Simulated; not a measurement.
# Tl2Sn2Be, RPBE: a self-consistent calculation at fixed positions

Program: an electronic-structure code (development build), plane waves with its own PAW datasets. The cell is a crystal's, with a point defect. It was generated, and needn't be a real material.

## Input

Lengths are in Å, energies in eV and positions fractional. Keys for the starting density, mixing and convergence are left out.

```yaml
crystal:
  lattice:
    - [5.217402, -0.057366, 0.06388]
    - [-0.057366, 5.255126, 0.015096]
    - [0.05467, 0.01292, 4.515818]
  atoms:
    - { symbol: Tl, position: [0.492755, 0.500673, 0.003308] }
    - { symbol: Sn, position: [0.996159, 0.506652, 0.498371] }
    - { symbol: Sn, position: [0.507415, 0.997566, 0.500403] }
    - { symbol: Tl, position: [0.992515, 0.994715, 0.999917] }
    - { symbol: Be, position: [0.443682, 0.019594, 0.970989] }
kpoints:
  mp_grid: { grid: [4, 4, 4], shift: [0.0, 0.0, 0.5] }
magnetization:
  spin_polarized: false
scf:
  occupations: { method: fermi_dirac, width: 0.0372 }
  lower_state_search: "off"
hamiltonian:
  pseudopotentials: { kind: paw }
  xc: rpbe
basis:
  ecutwfc: 420
```

## Result

- Free energy: -35075.0786 eV per cell, -7015.0157 eV per atom (its zero depends on the PAW datasets)
- Energy extrapolated to zero smearing: -35075.0731 eV per cell
- Valence electrons: 56
- k-points at the start of the run: 32
- Spin: not polarised

Electrons near each atom are the smooth valence density's integral over a sphere (radii in Å: Tl 1.40, Sn 1.40, Be 1.31). The spheres may overlap, only waves up to 11 Å⁻¹ are summed, and the values aren't ionic charges.

| Atom | Electrons |
|---|---|
| Tl 1 | 11.30 |
| Sn 2 | 12.05 |
| Sn 3 | 12.33 |
| Tl 4 | 11.32 |
| Be 5 | 2.19 |

Long-wave Fourier components of the smooth valence density, as its integral over the cell times exp(-iG·r), in electrons:

| h k l | d, Å | Re | Im |
|---|---|---|---|
| 0 1 0 | 5.254 | 1.36 | 0.87 |
| 1 0 0 | 5.215 | -1.27 | 0.35 |
| 0 0 1 | 4.515 | -1.03 | -0.05 |
| 1 -1 0 | 3.743 | -3.08 | 0.06 |
| 1 1 0 | 3.661 | -3.22 | 1.25 |
| 1 0 1 | 3.455 | -0.66 | -1.02 |
| 0 1 1 | 3.435 | 0.74 | 0.11 |
| 0 1 -1 | 3.414 | 0.67 | -0.76 |
| 1 0 -1 | 3.373 | -0.71 | -0.81 |
| 1 -1 1 | 2.900 | 28.6 | 0.01 |
| 1 1 1 | 2.874 | 28.3 | 0.11 |
| 1 -1 -1 | 2.863 | 28.1 | 0.36 |
| 1 1 -1 | 2.814 | 27.6 | 0.45 |
| 0 2 0 | 2.627 | 26.4 | -0.14 |

This state isn't known to be the ground state.
